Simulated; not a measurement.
# As4Pa2, RPBE +U: a self-consistent calculation at fixed positions

Program: an electronic-structure code (development build), plane waves with its own PAW datasets. The cell is strained, with displaced atoms. It was generated, and needn't be a real material.

## Input

Lengths are in Å, energies in eV and positions fractional. Keys for the starting density, mixing and convergence are left out.

```yaml
crystal:
  lattice:
    - [4.224509, 0.021834, 0.101011]
    - [0.021834, 4.091543, -0.009306]
    - [0.206883, -0.01906, 7.909483]
  atoms:
    - { symbol: As, position: [0.946872, 0.457546, 0.312053] }
    - { symbol: As, position: [0.516863, 0.941103, 0.632377] }
    - { symbol: As, position: [0.995803, 0.059911, 0.999617] }
    - { symbol: As, position: [0.567076, 0.471409, 0.938805] }
    - { symbol: Pa, position: [0.033594, 0.51771, 0.686258] }
    - { symbol: Pa, position: [0.475323, 0.984042, 0.214216] }
kpoints:
  mp_grid: { grid: [4, 5, 3], shift: [0.5, 0.0, 0.5] }
magnetization:
  spin_polarized: false
scf:
  occupations: { method: fermi_dirac }
  lower_state_search: "off"
hamiltonian:
  pseudopotentials: { kind: paw }
  xc: rpbe
  hubbard:
    projectors: all-electron-ortho-atomic
    sites: [{ species: Pa, l: f, u_eff: 1.97 }]
basis:
  ecutwfc: 420
```

## Result

- Free energy: -46781.6386 eV per cell, -7796.9398 eV per atom (its zero depends on the PAW datasets)
- Energy extrapolated to zero smearing: -46781.5652 eV per cell
- Valence electrons: 86
- k-points at the start of the run: 30
- Spin: not polarised

Electrons near each atom are the smooth valence density's integral over a sphere (radii in Å: As 1.40, Pa 1.40). The spheres may overlap, only waves up to 11 Å⁻¹ are summed, and the values aren't ionic charges.

| Atom | Electrons |
|---|---|
| As 1 | 14.15 |
| As 2 | 14.22 |
| As 3 | 14.27 |
| As 4 | 14.23 |
| Pa 5 | 9.68 |
| Pa 6 | 9.70 |

Eigenvalues of the Hubbard occupation matrices (for one spin):

- Pa 5 5f: 0.04 0.07 0.08 0.10 0.12 0.16 0.18
- Pa 6 5f: 0.05 0.06 0.08 0.09 0.12 0.14 0.19

Long-wave Fourier components of the smooth valence density, as its integral over the cell times exp(-iG·r), in electrons:

| h k l | d, Å | Re | Im |
|---|---|---|---|
| 0 0 1 | 7.902 | 10.4 | 2.09 |
| 1 0 0 | 4.220 | 0.36 | 7.79 |
| 0 1 0 | 4.091 | -1.00 | -3.75 |
| 0 0 2 | 3.951 | -0.37 | -3.27 |
| 1 0 1 | 3.803 | 2.49 | -7.50 |
| 1 0 -1 | 3.647 | 0.37 | 13.0 |
| 0 1 -1 | 3.641 | 6.20 | -9.74 |
| 0 1 1 | 3.626 | -4.02 | -5.74 |
| 1 0 2 | 2.959 | -6.60 | 11.2 |
| 1 1 0 | 2.953 | -7.38 | -13.8 |
| 1 -1 0 | 2.922 | -10.1 | 2.30 |
| 0 1 -2 | 2.849 | 0.08 | 17.2 |
| 0 1 2 | 2.835 | 14.3 | -25.1 |
| 1 0 -2 | 2.815 | 3.37 | -7.06 |

This state isn't known to be the ground state.
